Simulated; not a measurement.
# Os2Mo6, PBE: a self-consistent calculation at fixed positions

Program: an electronic-structure code (development build), plane waves with its own PAW datasets. The cell matches entry 1522994 of the Crystallography Open Database, at 1.032 times its volume per atom.

## Input

Lengths are in Å, energies in eV and positions fractional. Keys for the starting density, mixing and convergence are left out.

```yaml
crystal:
  lattice:
    - [5.021555, 0.0, 0.0]
    - [0.0, 5.021555, 0.0]
    - [0.0, 0.0, 5.021555]
  atoms:
    - { symbol: Os, position: [0.0, 0.0, 0.0] }
    - { symbol: Os, position: [0.5, 0.5, 0.5] }
    - { symbol: Mo, position: [0.25, 0.0, 0.5] }
    - { symbol: Mo, position: [0.5, 0.75, 0.0] }
    - { symbol: Mo, position: [0.75, 0.0, 0.5] }
    - { symbol: Mo, position: [0.5, 0.25, 0.0] }
    - { symbol: Mo, position: [0.0, 0.5, 0.75] }
    - { symbol: Mo, position: [0.0, 0.5, 0.25] }
kpoints:
  mp_grid: { grid: [4, 4, 4], shift: [0.0, 0.0, 0.0] }
magnetization:
  spin_polarized: false
scf:
  occupations: { method: fermi_dirac }
  lower_state_search: "off"
hamiltonian:
  pseudopotentials: { kind: paw }
  xc: pbe
basis:
  ecutwfc: 420
```

## Result

- Free energy: -52505.0309 eV per cell, -6563.1289 eV per atom (its zero depends on the PAW datasets)
- Energy extrapolated to zero smearing: -52504.8717 eV per cell
- Valence electrons: 116
- k-points at the start of the run: 10
- Spin: not polarised

Electrons near each atom are the smooth valence density's integral over a sphere (radii in Å: Os 1.40, Mo 1.40). The spheres may overlap, only waves up to 11 Å⁻¹ are summed, and the values aren't ionic charges.

| Atom | Electrons |
|---|---|
| Os 1 | 14.97 |
| Os 2 | 14.97 |
| Mo 3 | 12.83 |
| Mo 4 | 12.83 |
| Mo 5 | 12.83 |
| Mo 6 | 12.83 |
| Mo 7 | 12.83 |
| Mo 8 | 12.83 |

Long-wave Fourier components of the smooth valence density, as its integral over the cell times exp(-iG·r), in electrons:

| h k l | d, Å | Re | Im |
|---|---|---|---|
| 0 1 1 | 3.551 | 3.09 | 0.00 |
| 0 1 -1 | 3.551 | 3.09 | 0.00 |
| 1 0 1 | 3.551 | 3.09 | 0.00 |
| 1 0 -1 | 3.551 | 3.09 | 0.00 |
| 1 1 0 | 3.551 | 3.09 | 0.00 |
| 1 -1 0 | 3.551 | 3.09 | 0.00 |
| 0 0 2 | 2.511 | 27.2 | 0.00 |
| 0 2 0 | 2.511 | 27.2 | 0.00 |
| 2 0 0 | 2.511 | 27.2 | 0.00 |
| 0 1 2 | 2.246 | 21.0 | 0.00 |
| 0 1 -2 | 2.246 | 21.0 | 0.00 |
| 0 2 1 | 2.246 | -21.0 | 0.00 |
| 0 2 -1 | 2.246 | -21.0 | 0.00 |
| 1 0 2 | 2.246 | -21.0 | 0.00 |

This state isn't known to be the ground state.
